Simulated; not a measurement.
# Sr2MoMgO6, HSE06: a self-consistent calculation at fixed positions

Program: an electronic-structure code (development build), plane waves with its own PAW datasets. The cell matches entry 4001302 of the Crystallography Open Database, at 0.977 times its volume per atom.

## Input

Lengths are in Å, energies in eV and positions fractional. Keys for the starting density, mixing and convergence are left out.

```yaml
crystal:
  lattice:
    - [0.000367, 5.522315, 0.0]
    - [5.522851, 0.0, 0.0]
    - [2.759709, 2.760523, -3.928418]
  atoms:
    - { symbol: Sr, position: [0.2477, 0.7505, 0.5028] }
    - { symbol: Sr, position: [0.7523, 0.2495, 0.4972] }
    - { symbol: Mo, position: [0.0, 0.0, 0.0] }
    - { symbol: Mg, position: [0.5, 0.5, 0.0] }
    - { symbol: O, position: [0.25133, 0.23293, 0.51034] }
    - { symbol: O, position: [0.74867, 0.76707, 0.48966] }
    - { symbol: O, position: [0.20984, 0.26875, 0.009] }
    - { symbol: O, position: [0.79016, 0.73125, 0.991] }
    - { symbol: O, position: [0.27428, 0.78411, 0.98446] }
    - { symbol: O, position: [0.72572, 0.21589, 0.01554] }
kpoints:
  mp_grid: { grid: [2, 2, 3], shift: [0, 0, 0] }
magnetization:
  spin_polarized: false
scf:
  occupations: { method: fermi_dirac }
hamiltonian:
  pseudopotentials: { kind: paw }
  xc: hse06
basis:
  ecutwfc: 420
```

## Result

The hybrid ran on the mesh above. Its free energy and density were then corrected to a 4×4×5 mesh, by adding the change that a PBE run showed between the two meshes.

- Free energy: -17390.0808 eV per cell, -1739.0081 eV per atom (its zero depends on the PAW datasets)
- Valence electrons: 80
- k-points at the start of the run: 8
- Spin: not polarised

Electrons near each atom are the smooth valence density's integral over a sphere (radii in Å: Sr 1.40, Mo 1.40, Mg 1.40, O 0.95). The spheres may overlap, only waves up to 11 Å⁻¹ are summed, and the values aren't ionic charges.

| Atom | Electrons |
|---|---|
| Sr 1 | 8.04 |
| Sr 2 | 8.04 |
| Mo 3 | 13.70 |
| Mg 4 | 10.14 |
| O 5 | 5.78 |
| O 6 | 5.78 |
| O 7 | 5.79 |
| O 8 | 5.79 |
| O 9 | 5.79 |
| O 10 | 5.79 |

Long-wave Fourier components of the smooth valence density, as the integral over the cell of the density times exp(-iG·r), in electrons:

| h k l | d, Å | Re | Im |
|---|---|---|---|
| 0 1 0 | 4.519 | 4.09 | 0.00 |
| 1 0 0 | 4.518 | 3.00 | 0.00 |
| 1 0 1 | 4.518 | 4.20 | 0.00 |
| 0 1 1 | 4.517 | 0.47 | 0.00 |
| 0 0 1 | 3.928 | 15.4 | 0.00 |
| 1 1 1 | 3.905 | 15.1 | 0.00 |
| 1 -1 0 | 3.905 | 14.6 | 0.00 |
| 1 1 0 | 2.770 | 13.0 | 0.00 |
| 1 -1 1 | 2.770 | 13.2 | 0.00 |
| 1 -1 -1 | 2.769 | 12.6 | 0.00 |
| 1 1 2 | 2.769 | 13.3 | 0.00 |
| 0 2 1 | 2.761 | 14.1 | 0.00 |
| 2 0 1 | 2.761 | 14.4 | 0.00 |
| 0 1 -1 | 2.367 | -0.15 | 0.00 |

This state isn't known to be the ground state.
